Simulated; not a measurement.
# TmPd2Si2, PBE: a self-consistent calculation at fixed positions

Program: an electronic-structure code (development build), plane waves with its own PAW datasets. The cell is a known structure type with other elements put in, then strained and with its atoms displaced. It was generated, and needn't be a real material.

## Input

Lengths are in Å, energies in eV and positions fractional. Keys for the starting density, mixing and convergence are left out.

```yaml
crystal:
  lattice:
    - [0.007106, 4.03302, 0.004883]
    - [4.03149, 0.007106, 0.005012]
    - [2.01329, 2.01421, -4.829991]
  atoms:
    - { symbol: Tm, position: [0.004613, 0.989848, 0.987271] }
    - { symbol: Pd, position: [0.759607, 0.258668, 0.48152] }
    - { symbol: Pd, position: [0.286877, 0.766132, 0.487435] }
    - { symbol: Si, position: [0.375133, 0.373508, 0.2368] }
    - { symbol: Si, position: [0.615443, 0.605669, 0.772267] }
kpoints:
  mp_grid: { grid: [5, 5, 4], shift: [0.0, 0.0, 0.0] }
magnetization:
  spin_polarized: false
scf:
  occupations: { method: fermi_dirac }
  lower_state_search: "off"
hamiltonian:
  pseudopotentials: { kind: paw }
  xc: pbe
basis:
  ecutwfc: 420
```

## Result

- Free energy: -28132.5369 eV per cell, -5626.5074 eV per atom (its zero depends on the PAW datasets)
- Energy extrapolated to zero smearing: -28132.3318 eV per cell
- Valence electrons: 67
- k-points at the start of the run: 51
- Spin: not polarised

Electrons near each atom are the smooth valence density's integral over a sphere (radii in Å: Tm 1.40, Pd 1.40, Si 1.40). The spheres may overlap, only waves up to 11 Å⁻¹ are summed, and the values aren't ionic charges.

| Atom | Electrons |
|---|---|
| Tm 1 | 20.90 |
| Pd 2 | 17.75 |
| Pd 3 | 17.75 |
| Si 4 | 4.14 |
| Si 5 | 3.89 |

Long-wave Fourier components of the smooth valence density, as its integral over the cell times exp(-iG·r), in electrons:

| h k l | d, Å | Re | Im |
|---|---|---|---|
| 0 0 1 | 4.835 | -10.0 | -1.41 |
| 1 0 0 | 3.725 | 12.7 | -0.25 |
| 0 1 0 | 3.724 | 15.5 | 0.91 |
| 1 0 1 | 3.719 | 17.7 | 0.76 |
| 0 1 1 | 3.718 | 13.6 | 2.41 |
| 1 1 1 | 2.856 | -4.95 | 4.71 |
| 1 -1 0 | 2.846 | -5.17 | 0.04 |
| 1 0 -1 | 2.521 | 15.9 | -1.81 |
| 0 1 -1 | 2.521 | 14.6 | -0.15 |
| 1 0 2 | 2.515 | 12.1 | 1.71 |
| 0 1 2 | 2.514 | 15.5 | 3.28 |
| 1 1 0 | 2.463 | 32.6 | -3.80 |
| 1 1 2 | 2.455 | 32.7 | 2.10 |
| 1 -1 1 | 2.453 | 33.1 | 0.37 |

This state isn't known to be the ground state.
